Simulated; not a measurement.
# N4C4Na4S4, r2SCAN: a self-consistent calculation at fixed positions

Program: an electronic-structure code (development build), plane waves with its own PAW datasets. The cell is a known structure type with other elements put in, at an estimated volume, with no exact symmetry. It was generated, and needn't be a real material.

## Input

Lengths are in Å, energies in eV and positions fractional. Keys for the starting density, mixing and convergence are left out.

```yaml
crystal:
  lattice:
    - [3.91789494, 0.00503969, 0.00490342]
    - [0.00699509, 5.42110192, -0.0196495]
    - [0.01613455, -0.04657458, 12.77927936]
  atoms:
    - { symbol: "N", position: [0.256744, 0.706334, 0.060075] }
    - { symbol: "N", position: [0.264094, 0.775495, 0.556461] }
    - { symbol: "N", position: [0.75372, 0.307249, 0.934199] }
    - { symbol: "N", position: [0.761158, 0.199582, 0.437333] }
    - { symbol: C, position: [0.245104, 0.87945, 0.110852] }
    - { symbol: C, position: [0.267587, 0.614927, 0.614153] }
    - { symbol: C, position: [0.734001, 0.098672, 0.877447] }
    - { symbol: C, position: [0.749715, 0.390872, 0.382669] }
    - { symbol: Na, position: [0.251855, 0.934867, 0.392812] }
    - { symbol: Na, position: [0.22111, 0.553756, 0.902962] }
    - { symbol: Na, position: [0.753071, 0.045382, 0.605842] }
    - { symbol: Na, position: [0.745147, 0.452777, 0.107812] }
    - { symbol: S, position: [0.235032, 0.116726, 0.188059] }
    - { symbol: S, position: [0.261774, 0.36562, 0.691156] }
    - { symbol: S, position: [0.75356, 0.873392, 0.819984] }
    - { symbol: S, position: [0.753974, 0.608475, 0.320978] }
kpoints:
  mp_grid: { grid: [5, 4, 2], shift: [0.5, 0.0, 0.0] }
magnetization:
  spin_polarized: false
scf:
  occupations: { method: cold, width: 0.0304 }
  lower_state_search: "off"
hamiltonian:
  pseudopotentials: { kind: paw }
  xc: r2scan
basis:
  ecutwfc: 500
```

## Result

- Free energy: -12127.1062 eV per cell, -757.9441 eV per atom (its zero depends on the PAW datasets)
- Energy extrapolated to zero smearing: -12127.1062 eV per cell
- Valence electrons: 96
- k-points at the start of the run: 22
- Spin: not polarised

Electrons near each atom are the smooth valence density's integral over a sphere (radii in Å: N 1.02, C 1.06, Na 1.40, S 1.32). The spheres may overlap, only waves up to 11 Å⁻¹ are summed, and the values aren't ionic charges.

| Atom | Electrons |
|---|---|
| N 1 | 5.47 |
| N 2 | 5.43 |
| N 3 | 5.02 |
| N 4 | 5.19 |
| C 5 | 5.02 |
| C 6 | 4.89 |
| C 7 | 4.71 |
| C 8 | 4.97 |
| Na 9 | 8.39 |
| Na 10 | 8.47 |
| Na 11 | 8.34 |
| Na 12 | 8.34 |
| S 13 | 5.75 |
| S 14 | 5.63 |
| S 15 | 6.15 |
| S 16 | 6.17 |

Long-wave Fourier components of the smooth valence density, as the integral over the cell of the density times exp(-iG·r), in electrons:

| h k l | d, Å | Re | Im |
|---|---|---|---|
| 0 0 1 | 12.779 | 0.23 | -0.33 |
| 0 0 2 | 6.389 | 9.72 | 1.22 |
| 0 1 0 | 5.421 | -0.84 | 1.34 |
| 0 1 -1 | 5.004 | -16.0 | -0.49 |
| 0 1 1 | 4.978 | -15.0 | 0.59 |
| 0 0 3 | 4.260 | 0.46 | 0.03 |
| 0 1 -2 | 4.149 | -2.15 | 2.30 |
| 0 1 2 | 4.119 | -0.16 | 2.08 |
| 1 0 0 | 3.918 | 0.74 | 0.22 |
| 1 0 1 | 3.748 | 0.63 | -0.57 |
| 1 0 -1 | 3.743 | 1.70 | -0.38 |
| 0 1 -3 | 3.361 | -4.45 | 0.55 |
| 1 0 2 | 3.344 | -2.21 | 0.67 |
| 0 1 3 | 3.338 | -4.19 | 0.15 |

This state isn't known to be the ground state.
